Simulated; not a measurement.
# Br6Ta, r2SCAN: a self-consistent calculation at fixed positions

Program: an electronic-structure code (development build), plane waves with its own PAW datasets. The system is an isolated atom, molecule or cluster in a periodic box.

## Input

Lengths are in Å, energies in eV and positions fractional. Keys for the starting density, mixing and convergence are left out.

```yaml
crystal:
  lattice:
    - [11.26757, 0.0, 0.0]
    - [0.0, 11.066971, 0.0]
    - [0.0, 0.0, 11.832371]
  atoms:
    - { symbol: Br, position: [0.513698194, 0.555763979, 0.309074844] }
    - { symbol: Br, position: [0.609516952, 0.669549309, 0.555367073] }
    - { symbol: Br, position: [0.324567589, 0.611576085, 0.518478162] }
    - { symbol: Br, position: [0.675432411, 0.387211129, 0.483696226] }
    - { symbol: Br, position: [0.389601055, 0.330450691, 0.451174304] }
    - { symbol: Br, position: [0.489218839, 0.44293768, 0.690925156] }
    - { symbol: Ta, position: [0.499837571, 0.500888952, 0.498127543] }
kpoints:
  mp_grid: { grid: [1, 1, 1], shift: [0.0, 0.0, 0.0] }
magnetization:
  spin_polarized: true
scf:
  occupations: { method: fermi_dirac }
hamiltonian:
  pseudopotentials: { kind: paw }
  xc: r2scan
basis:
  ecutwfc: 500
```

## Result

- Free energy: -26705.3113 eV per cell, -3815.0445 eV per atom (its zero depends on the PAW datasets)
- Energy extrapolated to zero smearing: -26705.1750 eV per cell
- Valence electrons: 55
- k-points at the start of the run: 1
- Spin: collinear, with every site's spin moment under 0.01 μB

Electrons near each atom are the smooth valence density's integral over a sphere (radii in Å: Br 1.40, Ta 1.40). The spheres may overlap, only waves up to 11 Å⁻¹ are summed, and the values aren't ionic charges.

| Atom | Electrons |
|---|---|
| Br 1 | 6.22 |
| Br 2 | 6.21 |
| Br 3 | 6.21 |
| Br 4 | 6.20 |
| Br 5 | 6.22 |
| Br 6 | 6.18 |
| Ta 7 | 11.77 |

Long-wave Fourier components of the smooth valence density, as its integral over the cell times exp(-iG·r), in electrons:

| h k l | d, Å | Re | Im |
|---|---|---|---|
| 0 0 1 | 11.832 | -42.7 | 0.22 |
| 1 0 0 | 11.268 | -41.4 | 0.08 |
| 0 1 0 | 11.067 | -40.8 | -0.03 |
| 1 0 1 | 8.160 | 30.2 | -0.08 |
| 1 0 -1 | 8.160 | 31.1 | 0.15 |
| 0 1 1 | 8.083 | 30.4 | 0.03 |
| 0 1 -1 | 8.083 | 31.1 | 0.11 |
| 1 1 0 | 7.896 | 31.7 | -0.07 |
| 1 -1 0 | 7.896 | 31.8 | -0.04 |
| 1 1 1 | 6.568 | -24.7 | -0.10 |
| 1 1 -1 | 6.568 | -22.0 | 0.02 |
| 1 -1 1 | 6.568 | -22.1 | 0.01 |
| 1 -1 -1 | 6.568 | -22.8 | -0.05 |
| 0 0 2 | 5.916 | 21.9 | -0.26 |

This state isn't known to be the ground state.
